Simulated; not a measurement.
# PtDy2B4Al6, PBE: a self-consistent calculation at fixed positions

Program: an electronic-structure code (development build), plane waves with its own PAW datasets. The cell is a known structure type with other elements put in, then strained and with its atoms displaced. It was generated, and needn't be a real material.

## Input

Lengths are in Å, energies in eV and positions fractional. Keys for the starting density, mixing and convergence are left out.

```yaml
crystal:
  lattice:
    - [1.964946, 3.354517, 0.052002]
    - [-1.958814, 3.350976, 0.005353]
    - [0.187695, -2.100478, 15.676539]
  atoms:
    - { symbol: Pt, position: [0.019789, 0.007572, 0.998222] }
    - { symbol: Dy, position: [0.441149, 0.40718, 0.290139] }
    - { symbol: Dy, position: [0.576171, 0.565841, 0.700348] }
    - { symbol: B, position: [0.126286, 0.098918, 0.391925] }
    - { symbol: B, position: [0.88483, 0.846403, 0.600949] }
    - { symbol: B, position: [0.757991, 0.760856, 0.202477] }
    - { symbol: B, position: [0.292427, 0.224854, 0.800516] }
    - { symbol: Al, position: [0.795522, 0.84679, 0.439964] }
    - { symbol: Al, position: [0.19855, 0.184527, 0.546876] }
    - { symbol: Al, position: [0.660655, 0.652042, 0.028248] }
    - { symbol: Al, position: [0.351273, 0.279836, 0.958668] }
    - { symbol: Al, position: [0.09459, 0.061149, 0.150121] }
    - { symbol: Al, position: [0.995817, 0.93663, 0.853351] }
kpoints:
  mp_grid: { grid: [5, 5, 2], shift: [0.0, 0.0, 0.5] }
magnetization:
  spin_polarized: false
scf:
  occupations: { method: fermi_dirac, width: 0.0537 }
  lower_state_search: "off"
hamiltonian:
  pseudopotentials: { kind: paw }
  xc: pbe
basis:
  ecutwfc: 420
```

## Result

- Free energy: -37574.2287 eV per cell, -2890.3253 eV per atom (its zero depends on the PAW datasets)
- Energy extrapolated to zero smearing: -37573.9106 eV per cell
- Valence electrons: 88
- k-points at the start of the run: 25
- Spin: not polarised

Electrons near each atom are the smooth valence density's integral over a sphere (radii in Å: Pt 1.40, Dy 1.40, B 1.15, Al 1.40). The spheres may overlap, only waves up to 11 Å⁻¹ are summed, and the values aren't ionic charges.

| Atom | Electrons |
|---|---|
| Pt 1 | 18.07 |
| Dy 2 | 17.95 |
| Dy 3 | 17.88 |
| B 4 | 2.60 |
| B 5 | 2.55 |
| B 6 | 2.59 |
| B 7 | 2.59 |
| Al 8 | 2.15 |
| Al 9 | 2.10 |
| Al 10 | 3.26 |
| Al 11 | 3.22 |
| Al 12 | 2.31 |
| Al 13 | 2.48 |

Long-wave Fourier components of the smooth valence density, as its integral over the cell times exp(-iG·r), in electrons:

| h k l | d, Å | Re | Im |
|---|---|---|---|
| 0 0 1 | 15.691 | 7.45 | -0.28 |
| 0 0 2 | 7.845 | -10.9 | -0.64 |
| 0 0 3 | 5.230 | 35.8 | 3.23 |
| 0 0 4 | 3.923 | 24.0 | 2.17 |
| 1 0 0 | 3.386 | -9.90 | -0.61 |
| 0 1 0 | 3.372 | -7.54 | -2.45 |
| 0 1 -1 | 3.355 | 27.0 | 0.08 |
| 1 1 -1 | 3.340 | -11.2 | -2.40 |
| 1 0 -1 | 3.340 | 24.8 | -2.84 |
| 1 1 0 | 3.327 | 24.1 | -1.58 |
| 1 0 1 | 3.282 | 7.49 | -1.86 |
| 0 1 1 | 3.242 | 5.81 | -1.71 |
| 1 1 -2 | 3.210 | 8.86 | -2.90 |
| 0 1 -2 | 3.196 | 21.0 | -1.22 |

This state isn't known to be the ground state.
